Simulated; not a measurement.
# Ba2Ag6V2, a composed functional: a self-consistent calculation at fixed positions

Program: an electronic-structure code (development build), plane waves with its own PAW datasets. The cell is a known structure type with other elements put in, at an estimated volume. It was generated, and needn't be a real material.

## Input

Lengths are in Å, energies in eV and positions fractional. Keys for the starting density, mixing and convergence are left out.

```yaml
crystal:
  lattice:
    - [3.38858, 5.869192, 0.0]
    - [-3.38858, 5.869192, 0.0]
    - [0.0, 0.0, 5.65097]
  atoms:
    - { symbol: Ba, position: [0.3333, 0.3334, 0.25] }
    - { symbol: Ba, position: [0.6666, 0.6667, 0.75] }
    - { symbol: Ag, position: [0.169, 0.662, 0.75] }
    - { symbol: Ag, position: [0.338, 0.831, 0.25] }
    - { symbol: Ag, position: [0.169, 0.169, 0.75] }
    - { symbol: Ag, position: [0.831, 0.338, 0.25] }
    - { symbol: Ag, position: [0.662, 0.169, 0.75] }
    - { symbol: Ag, position: [0.831, 0.831, 0.25] }
    - { symbol: V, position: [0.0, 0.0, 0.0] }
    - { symbol: V, position: [0.0, 0.0, 0.5] }
kpoints:
  mp_grid: { grid: [3, 3, 3], shift: [0.0, 0.0, 0.5] }
magnetization:
  spin_polarized: false
scf:
  occupations: { method: fermi_dirac }
  lower_state_search: "off"
hamiltonian:
  pseudopotentials: { kind: paw }
  xc:
    exchange: { pbe: { weight: 1.0, kappa: 0.776, mu: 0.2217 } }
    correlation: pbesol
basis:
  ecutwfc: 420
```

## Result

- Free energy: -63355.8653 eV per cell, -6335.5865 eV per atom (its zero depends on the PAW datasets)
- Energy extrapolated to zero smearing: -63355.6856 eV per cell
- Valence electrons: 160
- k-points at the start of the run: 8
- Spin: not polarised

Electrons near each atom are the smooth valence density's integral over a sphere (radii in Å: Ba 1.40, Ag 1.40, V 1.40). The spheres may overlap, only waves up to 11 Å⁻¹ are summed, and the values aren't ionic charges.

| Atom | Electrons |
|---|---|
| Ba 1 | 7.39 |
| Ba 2 | 7.39 |
| Ag 3 | 18.22 |
| Ag 4 | 18.22 |
| Ag 5 | 18.22 |
| Ag 6 | 18.22 |
| Ag 7 | 18.22 |
| Ag 8 | 18.22 |
| V 9 | 12.61 |
| V 10 | 12.61 |

Long-wave Fourier components of the smooth valence density, as its integral over the cell times exp(-iG·r), in electrons:

| h k l | d, Å | Re | Im |
|---|---|---|---|
| 0 1 0 | 5.869 | 30.8 | 0.00 |
| 1 0 0 | 5.869 | 30.8 | 0.00 |
| 1 1 0 | 5.869 | 30.8 | 0.00 |
| 0 1 1 | 4.071 | 17.7 | 0.00 |
| 0 1 -1 | 4.071 | -17.7 | 0.00 |
| 1 0 1 | 4.071 | 17.7 | 0.00 |
| 1 0 -1 | 4.071 | -17.7 | 0.00 |
| 1 1 1 | 4.071 | -17.7 | 0.00 |
| 1 1 -1 | 4.071 | 17.7 | 0.00 |
| 1 -1 0 | 3.389 | -0.93 | 0.01 |
| 1 2 0 | 3.389 | -0.93 | 0.00 |
| 2 1 0 | 3.389 | -0.93 | 0.00 |
| 0 2 0 | 2.935 | -24.1 | 0.00 |
| 2 0 0 | 2.935 | -24.1 | 0.00 |

This state isn't known to be the ground state.
